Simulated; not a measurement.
# Sn4Bi12N4, a composed functional: a self-consistent calculation at fixed positions

Program: an electronic-structure code (development build), plane waves with its own PAW datasets. The cell is disordered. It was generated, and needn't be a real material.

## Input

Lengths are in Å, energies in eV and positions fractional. Keys for the starting density, mixing and convergence are left out.

```yaml
crystal:
  lattice:
    - [7.796174, 0.211746, 1.611199]
    - [-0.889466, 7.268033, -1.898136]
    - [-1.016342, 0.017259, 8.114524]
  atoms:
    - { symbol: Sn, position: [0.063123, 0.784114, 0.125387] }
    - { symbol: Sn, position: [0.419447, 0.840956, 0.001197] }
    - { symbol: Sn, position: [0.416264, 0.443117, 0.944148] }
    - { symbol: Sn, position: [0.057662, 0.558144, 0.777045] }
    - { symbol: Bi, position: [0.382924, 0.217944, 0.204168] }
    - { symbol: Bi, position: [0.356832, 0.396393, 0.580014] }
    - { symbol: Bi, position: [0.017128, 0.941327, 0.746452] }
    - { symbol: Bi, position: [0.022961, 0.151576, 0.359198] }
    - { symbol: Bi, position: [0.049626, 0.303959, 0.01361] }
    - { symbol: Bi, position: [0.782042, 0.989006, 0.067612] }
    - { symbol: Bi, position: [0.69788, 0.620188, 0.172622] }
    - { symbol: Bi, position: [0.673701, 0.662095, 0.740989] }
    - { symbol: Bi, position: [0.192032, 0.554359, 0.333951] }
    - { symbol: Bi, position: [0.714816, 0.365439, 0.41336] }
    - { symbol: Bi, position: [0.716016, 0.928639, 0.495961] }
    - { symbol: Bi, position: [0.364515, 0.812833, 0.636907] }
    - { symbol: "N", position: [0.926181, 0.706352, 0.391693] }
    - { symbol: "N", position: [0.309491, 0.14635, 0.750833] }
    - { symbol: "N", position: [0.330722, 0.89601, 0.327972] }
    - { symbol: "N", position: [0.553252, 0.188516, 0.644484] }
kpoints:
  mp_grid: { grid: [3, 3, 3], shift: [0.0, 0.5, 0.5] }
magnetization:
  spin_polarized: false
scf:
  occupations: { method: fermi_dirac }
  lower_state_search: "off"
hamiltonian:
  pseudopotentials: { kind: paw }
  xc: { exchange: rpw86, correlation: pbe }
basis:
  ecutwfc: 420
```

## Result

- Free energy: -175612.1558 eV per cell, -8780.6078 eV per atom (its zero depends on the PAW datasets)
- Energy extrapolated to zero smearing: -175611.9768 eV per cell
- Valence electrons: 256
- k-points at the start of the run: 14
- Spin: not polarised

Electrons near each atom are the smooth valence density's integral over a sphere (radii in Å: Sn 1.40, Bi 1.40, N 1.02). The spheres may overlap, only waves up to 11 Å⁻¹ are summed, and the values aren't ionic charges.

| Atom | Electrons |
|---|---|
| Sn 1 | 12.30 |
| Sn 2 | 12.33 |
| Sn 3 | 12.32 |
| Sn 4 | 12.28 |
| Bi 5 | 12.92 |
| Bi 6 | 12.94 |
| Bi 7 | 12.86 |
| Bi 8 | 12.92 |
| Bi 9 | 12.92 |
| Bi 10 | 12.97 |
| Bi 11 | 12.89 |
| Bi 12 | 12.95 |
| Bi 13 | 12.90 |
| Bi 14 | 12.85 |
| Bi 15 | 12.84 |
| Bi 16 | 12.89 |
| N 17 | 4.55 |
| N 18 | 4.47 |
| N 19 | 4.41 |
| N 20 | 4.44 |

Long-wave Fourier components of the smooth valence density, as its integral over the cell times exp(-iG·r), in electrons:

| h k l | d, Å | Re | Im |
|---|---|---|---|
| 0 0 1 | 7.945 | 0.86 | -8.13 |
| 1 0 0 | 7.876 | 0.62 | -12.5 |
| 0 1 0 | 7.299 | -6.69 | 16.4 |
| 0 1 -1 | 6.099 | 16.7 | 9.45 |
| 1 0 1 | 5.734 | 14.5 | -17.6 |
| 1 -1 0 | 5.724 | 22.8 | 10.6 |
| 1 0 -1 | 5.463 | -1.34 | 3.61 |
| 1 -1 1 | 5.193 | 3.94 | 8.25 |
| 1 1 0 | 5.046 | -3.39 | 13.7 |
| 0 1 1 | 4.860 | -13.8 | 5.52 |
| 1 1 -1 | 4.521 | -8.53 | -6.24 |
| 1 -1 -1 | 4.240 | 10.1 | 0.42 |
| 1 1 1 | 4.039 | -5.05 | -6.14 |
| 0 0 2 | 3.972 | -4.24 | -11.9 |

This state isn't known to be the ground state.
